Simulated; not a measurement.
# V2Mg2O8Li2, LDA: a self-consistent calculation at fixed positions

Program: an electronic-structure code (development build), plane waves with its own PAW datasets. The cell is strained, with displaced atoms. It was generated, and needn't be a real material.

## Input

Lengths are in Å, energies in eV and positions fractional. Keys for the starting density, mixing and convergence are left out.

```yaml
crystal:
  lattice:
    - [2.896612, 4.460743, -0.018579]
    - [2.886559, -4.454173, -0.016161]
    - [0.038504, 0.001752, -6.427484]
  atoms:
    - { symbol: V, position: [0.877953, 0.14973, 0.757812] }
    - { symbol: V, position: [0.147807, 0.855482, 0.24467] }
    - { symbol: Mg, position: [0.488034, 0.498133, 0.006322] }
    - { symbol: Mg, position: [0.494839, 0.49371, 0.503986] }
    - { symbol: O, position: [0.730926, 0.778172, 0.754093] }
    - { symbol: O, position: [0.275147, 0.228992, 0.247109] }
    - { symbol: O, position: [0.777385, 0.739844, 0.247716] }
    - { symbol: O, position: [0.225375, 0.263393, 0.751844] }
    - { symbol: O, position: [0.2419, 0.73389, 0.466185] }
    - { symbol: O, position: [0.720058, 0.245148, 0.971656] }
    - { symbol: O, position: [0.754658, 0.256922, 0.527447] }
    - { symbol: O, position: [0.270259, 0.733961, 0.029257] }
    - { symbol: Li, position: [0.182955, 0.85036, 0.734838] }
    - { symbol: Li, position: [0.842345, 0.162415, 0.243319] }
kpoints:
  mp_grid: { grid: [4, 4, 3], shift: [0.0, 0.5, 0.0] }
magnetization:
  spin_polarized: false
scf:
  occupations: { method: cold, width: 0.0361 }
  lower_state_search: "off"
hamiltonian:
  pseudopotentials: { kind: paw }
  xc: lda
basis:
  ecutwfc: 420
```

## Result

- Free energy: -14383.6414 eV per cell, -1027.4030 eV per atom (its zero depends on the PAW datasets)
- Energy extrapolated to zero smearing: -14383.6414 eV per cell
- Valence electrons: 100
- k-points at the start of the run: 24
- Spin: not polarised

Electrons near each atom are the smooth valence density's integral over a sphere (radii in Å: V 1.40, Mg 1.40, O 0.95, Li 1.40). The spheres may overlap, only waves up to 11 Å⁻¹ are summed, and the values aren't ionic charges.

| Atom | Electrons |
|---|---|
| V 1 | 14.13 |
| V 2 | 14.05 |
| Mg 3 | 9.36 |
| Mg 4 | 9.12 |
| O 5 | 5.64 |
| O 6 | 5.67 |
| O 7 | 5.64 |
| O 8 | 5.74 |
| O 9 | 5.66 |
| O 10 | 5.62 |
| O 11 | 5.60 |
| O 12 | 5.65 |
| Li 13 | 3.15 |
| Li 14 | 3.19 |

Long-wave Fourier components of the smooth valence density, as its integral over the cell times exp(-iG·r), in electrons:

| h k l | d, Å | Re | Im |
|---|---|---|---|
| 0 0 1 | 6.427 | 1.24 | -0.43 |
| 1 0 0 | 4.856 | -1.70 | -2.12 |
| 0 1 0 | 4.846 | -1.82 | -0.82 |
| 1 -1 0 | 4.457 | 9.57 | 1.42 |
| 1 0 1 | 3.894 | -15.9 | 0.92 |
| 0 1 1 | 3.888 | 16.3 | 0.29 |
| 1 0 -1 | 3.856 | 12.8 | -1.03 |
| 0 1 -1 | 3.852 | -14.7 | -0.38 |
| 1 -1 1 | 3.664 | -18.8 | 2.19 |
| 1 -1 -1 | 3.662 | 19.5 | 0.03 |
| 0 0 2 | 3.214 | -7.52 | -0.87 |
| 1 1 0 | 2.891 | 33.0 | 0.87 |
| 1 0 2 | 2.693 | -27.2 | 1.16 |
| 0 1 2 | 2.690 | -25.2 | 0.62 |

This state isn't known to be the ground state.
